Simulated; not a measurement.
# Ba2Y2Ag2Te6, a composed functional: a self-consistent calculation at fixed positions

Program: an electronic-structure code (development build), plane waves with its own PAW datasets. The cell is strained, with displaced atoms. It was generated, and needn't be a real material.

## Input

Lengths are in Å, energies in eV and positions fractional. Keys for the starting density, mixing and convergence are left out.

```yaml
crystal:
  lattice:
    - [4.358025, -0.069063, 0.055284]
    - [2.29359, -7.655495, 0.292886]
    - [-0.139973, 0.404794, -11.765028]
  atoms:
    - { symbol: Ba, position: [0.669659, 0.52569, 0.767899] }
    - { symbol: Ba, position: [0.26581, 0.482589, 0.269687] }
    - { symbol: "Y", position: [0.971359, 0.031264, 0.015262] }
    - { symbol: "Y", position: [0.021602, 0.992886, 0.498367] }
    - { symbol: Ag, position: [0.442208, 0.064136, 0.770699] }
    - { symbol: Ag, position: [0.460381, 0.989229, 0.253891] }
    - { symbol: Te, position: [0.317071, 0.287104, 0.96803] }
    - { symbol: Te, position: [0.667656, 0.733025, 0.461802] }
    - { symbol: Te, position: [0.63537, 0.724421, 0.038608] }
    - { symbol: Te, position: [0.41372, 0.225652, 0.566027] }
    - { symbol: Te, position: [0.009349, 0.854431, 0.740237] }
    - { symbol: Te, position: [0.941226, 0.162843, 0.249376] }
kpoints:
  mp_grid: { grid: [4, 3, 2], shift: [0.0, 0.5, 0.5] }
magnetization:
  spin_polarized: false
scf:
  occupations: { method: fermi_dirac, width: 0.0113 }
  lower_state_search: "off"
hamiltonian:
  pseudopotentials: { kind: paw }
  xc: { exchange: { b88: 0.82, rpbe: 0.18 }, correlation: pbe }
basis:
  ecutwfc: 420
```

## Result

- Free energy: -76884.4762 eV per cell, -6407.0397 eV per atom (its zero depends on the PAW datasets)
- Energy extrapolated to zero smearing: -76884.4762 eV per cell
- Valence electrons: 176
- k-points at the start of the run: 12
- Spin: not polarised

Electrons near each atom are the smooth valence density's integral over a sphere (radii in Å: Ba 1.40, Y 1.40, Ag 1.40, Te 1.40). The spheres may overlap, only waves up to 11 Å⁻¹ are summed, and the values aren't ionic charges.

| Atom | Electrons |
|---|---|
| Ba 1 | 7.34 |
| Ba 2 | 7.35 |
| Y 3 | 8.81 |
| Y 4 | 8.89 |
| Ag 5 | 18.16 |
| Ag 6 | 18.27 |
| Te 7 | 14.23 |
| Te 8 | 14.22 |
| Te 9 | 14.14 |
| Te 10 | 14.28 |
| Te 11 | 14.29 |
| Te 12 | 14.53 |

Long-wave Fourier components of the smooth valence density, as its integral over the cell times exp(-iG·r), in electrons:

| h k l | d, Å | Re | Im |
|---|---|---|---|
| 0 0 1 | 11.741 | 1.92 | 0.70 |
| 0 1 0 | 7.605 | 48.0 | -7.26 |
| 0 1 -1 | 6.593 | -2.41 | -4.37 |
| 0 1 1 | 6.192 | -7.20 | -4.15 |
| 0 0 2 | 5.871 | -10.9 | 0.39 |
| 0 1 -2 | 4.809 | -19.7 | 9.74 |
| 0 1 2 | 4.500 | -24.0 | 4.00 |
| 1 1 0 | 4.221 | -31.0 | -2.61 |
| 1 0 0 | 4.155 | -24.0 | -3.59 |
| 1 1 -1 | 4.025 | 18.0 | -2.49 |
| 1 0 -1 | 3.921 | -5.99 | -0.47 |
| 1 1 1 | 3.921 | -22.0 | -6.33 |
| 0 0 3 | 3.914 | 3.00 | 1.19 |
| 1 0 1 | 3.913 | 6.30 | -6.49 |

This state isn't known to be the ground state.
